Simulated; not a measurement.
# Li2S2O6F2, r2SCAN: a self-consistent calculation at fixed positions

Program: an electronic-structure code (development build), plane waves with its own PAW datasets. The cell is a slab in vacuum. It was generated, and needn't be a real material.

## Input

Lengths are in Å, energies in eV and positions fractional. Keys for the starting density, mixing and convergence are left out.

```yaml
crystal:
  lattice:
    - [7.789097, 0.0, 0.0]
    - [0.499701, 5.851485, 0.0]
    - [0.0, 0.0, 11.831929]
  atoms:
    - { symbol: Li, position: [0.324083, 0.79293, 0.104664] }
    - { symbol: Li, position: [0.109683, 0.153459, 0.222503] }
    - { symbol: S, position: [0.701904, 0.253002, 0.304566] }
    - { symbol: S, position: [0.73379, 0.707924, 0.015148] }
    - { symbol: O, position: [0.856365, 0.179335, 0.244826] }
    - { symbol: O, position: [0.194393, 0.430169, 0.302323] }
    - { symbol: O, position: [0.568359, 0.783632, 0.078574] }
    - { symbol: O, position: [0.242475, 0.521285, 0.018964] }
    - { symbol: F, position: [0.555207, 0.242277, 0.211289] }
    - { symbol: F, position: [0.88513, 0.694916, 0.112983] }
    - { symbol: O, position: [0.221739, 0.11572, 0.060021] }
    - { symbol: O, position: [0.214546, 0.820158, 0.262362] }
kpoints:
  mp_grid: { grid: [3, 3, 1], shift: [0.5, 0.0, 0.0] }
magnetization:
  spin_polarized: false
scf:
  occupations: { method: fermi_dirac }
  lower_state_search: "off"
hamiltonian:
  pseudopotentials: { kind: paw }
  xc: r2scan
basis:
  ecutwfc: 500
```

## Result

- Free energy: -7230.7589 eV per cell, -602.5632 eV per atom (its zero depends on the PAW datasets)
- Energy extrapolated to zero smearing: -7230.4253 eV per cell
- Valence electrons: 68
- k-points at the start of the run: 5
- Spin: not polarised

Electrons near each atom are the smooth valence density's integral over a sphere (radii in Å: Li 1.40, S 1.32, O 0.95, F 0.96). The spheres may overlap, only waves up to 11 Å⁻¹ are summed, and the values aren't ionic charges.

| Atom | Electrons |
|---|---|
| Li 1 | 3.19 |
| Li 2 | 3.00 |
| S 3 | 7.12 |
| S 4 | 6.44 |
| O 5 | 5.91 |
| O 6 | 5.19 |
| O 7 | 5.76 |
| O 8 | 5.18 |
| F 9 | 6.77 |
| F 10 | 6.72 |
| O 11 | 5.23 |
| O 12 | 5.24 |

Long-wave Fourier components of the smooth valence density, as its integral over the cell times exp(-iG·r), in electrons:

| h k l | d, Å | Re | Im |
|---|---|---|---|
| 0 0 1 | 11.832 | 27.7 | -44.5 |
| 1 0 0 | 7.761 | 0.53 | -3.55 |
| 1 0 1 | 6.489 | -3.30 | -3.15 |
| 1 0 -1 | 6.489 | -1.16 | 0.10 |
| 0 0 2 | 5.916 | -8.40 | -16.6 |
| 0 1 0 | 5.851 | -1.70 | -0.02 |
| 0 1 1 | 5.245 | -8.09 | 10.3 |
| 0 1 -1 | 5.245 | 6.16 | 13.7 |
| 1 1 0 | 4.876 | -1.03 | 3.01 |
| 1 0 2 | 4.705 | -0.86 | -0.09 |
| 1 0 -2 | 4.705 | -5.36 | -4.62 |
| 1 1 1 | 4.508 | -7.42 | -9.82 |
| 1 1 -1 | 4.508 | -14.9 | 3.01 |
| 1 -1 0 | 4.492 | -1.68 | 1.49 |

This state isn't known to be the ground state.
